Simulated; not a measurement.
# O4Ni2, PBE: a self-consistent calculation at fixed positions

Program: an electronic-structure code (development build), plane waves with its own PAW datasets. The cell is a known structure type with other elements put in, at an estimated volume. It was generated, and needn't be a real material.

## Input

Lengths are in Å, energies in eV and positions fractional. Keys for the starting density, mixing and convergence are left out.

```yaml
crystal:
  lattice:
    - [4.439631, 0.0, 0.0]
    - [0.0, 4.439631, 0.0]
    - [0.0, 0.0, 2.822807]
  atoms:
    - { symbol: O, position: [0.3, 0.3, 0.0] }
    - { symbol: O, position: [0.2, 0.8, 0.5] }
    - { symbol: O, position: [0.7, 0.7, 0.0] }
    - { symbol: O, position: [0.8, 0.2, 0.5] }
    - { symbol: Ni, position: [0.0, 0.0, 0.0] }
    - { symbol: Ni, position: [0.5, 0.5, 0.5] }
kpoints:
  mp_grid: { grid: [4, 4, 6], shift: [0.0, 0.0, 0.0] }
magnetization:
  spin_polarized: true
  magnetic_field: -346.88
scf:
  occupations: { method: tetrahedron }
hamiltonian:
  pseudopotentials: { kind: paw }
  xc: pbe
basis:
  ecutwfc: 420
```

## Result

- Free energy: -13942.5635 eV per cell, -2323.7606 eV per atom (its zero depends on the PAW datasets)
- Valence electrons: 60
- k-points at the start of the run: 24
- Spin: collinear
- Total spin moment of the cell: about -0.9 μB

Electrons near each atom are the smooth valence density's integral over a sphere (radii in Å: O 0.95, Ni 1.38). The spheres may overlap, only waves up to 11 Å⁻¹ are summed, and the values aren't ionic charges. The spin moments are the program's own, from other spheres that don't overlap.

| Atom | Electrons | Spin moment, μB |
|---|---|---|
| O 1 | 5.60 | -0.14 |
| O 2 | 5.60 | -0.14 |
| O 3 | 5.60 | -0.14 |
| O 4 | 5.60 | -0.14 |
| Ni 5 | 18.84 | -0.16 |
| Ni 6 | 18.84 | -0.16 |

Long-wave Fourier components of the smooth valence density, as the integral over the cell of the density times exp(-iG·r), in electrons:

| h k l | d, Å | Re | Im |
|---|---|---|---|
| 1 1 0 | 3.139 | 28.9 | 0.00 |
| 1 -1 0 | 3.139 | 28.9 | 0.00 |
| 0 1 1 | 2.382 | 19.1 | 0.00 |
| 0 1 -1 | 2.382 | 19.1 | 0.00 |
| 1 0 1 | 2.382 | 19.1 | 0.00 |
| 1 0 -1 | 2.382 | 19.1 | 0.00 |
| 0 2 0 | 2.220 | 11.7 | 0.00 |
| 2 0 0 | 2.220 | 11.7 | 0.00 |
| 1 1 1 | 2.099 | -11.5 | 0.00 |
| 1 1 -1 | 2.099 | -11.5 | 0.00 |
| 1 -1 1 | 2.099 | 11.5 | 0.00 |
| 1 -1 -1 | 2.099 | 11.5 | 0.00 |
| 1 2 0 | 1.986 | 6.63 | 0.00 |
| 1 -2 0 | 1.986 | -6.63 | 0.00 |

This state isn't known to be the ground state.
